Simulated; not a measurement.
# I6Cs2Ge2, r2SCAN: a self-consistent calculation at fixed positions

Program: an electronic-structure code (development build), plane waves with its own PAW datasets. The cell is strained, with displaced atoms. It was generated, and needn't be a real material.

## Input

Lengths are in Å, energies in eV and positions fractional. Keys for the starting density, mixing and convergence are left out.

```yaml
crystal:
  lattice:
    - [4.155165, 7.383404, 0.055917]
    - [-3.921083, 2.353305, 3.445892]
    - [4.122704, -2.387759, 7.153532]
  atoms:
    - { symbol: I, position: [0.034386, 0.995371, 0.52289], spin: 0.1 }
    - { symbol: I, position: [0.535334, 0.974565, 0.00152], spin: 0.1 }
    - { symbol: I, position: [0.260011, 0.458731, 0.233235], spin: 0.1 }
    - { symbol: I, position: [0.751008, 0.537691, 0.734872], spin: 0.1 }
    - { symbol: I, position: [0.247577, 0.447598, 0.760306], spin: 0.1 }
    - { symbol: I, position: [0.781554, 0.532223, 0.244338], spin: 0.1 }
    - { symbol: Cs, position: [0.027252, 0.008382, 0.000568], spin: 0.1 }
    - { symbol: Cs, position: [0.482728, 0.069193, 0.516901], spin: 0.1 }
    - { symbol: Ge, position: [0.010314, 0.570307, 0.533196], spin: 0.1 }
    - { symbol: Ge, position: [0.482184, 0.507098, 0.024934], spin: 0.1 }
kpoints:
  mp_grid: { grid: [2, 3, 2], shift: [0.0, 0.0, 0.0] }
magnetization:
  spin_polarized: true
scf:
  occupations: { method: fermi_dirac, width: 0.0401 }
hamiltonian:
  pseudopotentials: { kind: paw }
  xc: r2scan
basis:
  ecutwfc: 500
total_charge: 1.0
```

## Result

- Free energy: -65158.9743 eV per cell, -6515.8974 eV per atom (its zero depends on the PAW datasets)
- Energy extrapolated to zero smearing: -65158.9644 eV per cell
- Valence electrons: 147
- k-points at the start of the run: 8
- Spin: collinear, with every site's spin moment under 0.01 μB

Electrons near each atom are the smooth valence density's integral over a sphere (radii in Å: I 1.40, Cs 1.40, Ge 1.40). The spheres may overlap, only waves up to 11 Å⁻¹ are summed, and the values aren't ionic charges.

| Atom | Electrons |
|---|---|
| I 1 | 15.14 |
| I 2 | 15.07 |
| I 3 | 15.11 |
| I 4 | 15.04 |
| I 5 | 15.06 |
| I 6 | 15.01 |
| Cs 7 | 6.66 |
| Cs 8 | 6.67 |
| Ge 9 | 12.63 |
| Ge 10 | 12.51 |

Long-wave Fourier components of the smooth valence density, as its integral over the cell times exp(-iG·r), in electrons:

| h k l | d, Å | Re | Im |
|---|---|---|---|
| 0 0 1 | 8.580 | 2.10 | 3.55 |
| 1 0 0 | 8.470 | 2.44 | -4.49 |
| 1 0 -1 | 6.036 | -40.1 | -2.31 |
| 1 0 1 | 6.019 | -39.3 | 6.25 |
| 0 1 0 | 5.714 | -38.3 | 3.40 |
| 0 1 1 | 4.889 | -2.33 | 0.98 |
| 1 1 0 | 4.796 | -14.5 | 5.65 |
| 1 -1 0 | 4.680 | 13.5 | -5.24 |
| 0 1 -1 | 4.633 | -1.78 | -3.74 |
| 0 0 2 | 4.290 | 5.04 | -17.4 |
| 1 1 1 | 4.273 | 4.51 | -3.51 |
| 2 0 0 | 4.235 | 4.35 | -4.00 |
| 1 -1 -1 | 4.197 | 4.86 | 17.9 |
| 1 1 -1 | 4.105 | 3.89 | 1.07 |

This state isn't known to be the ground state.
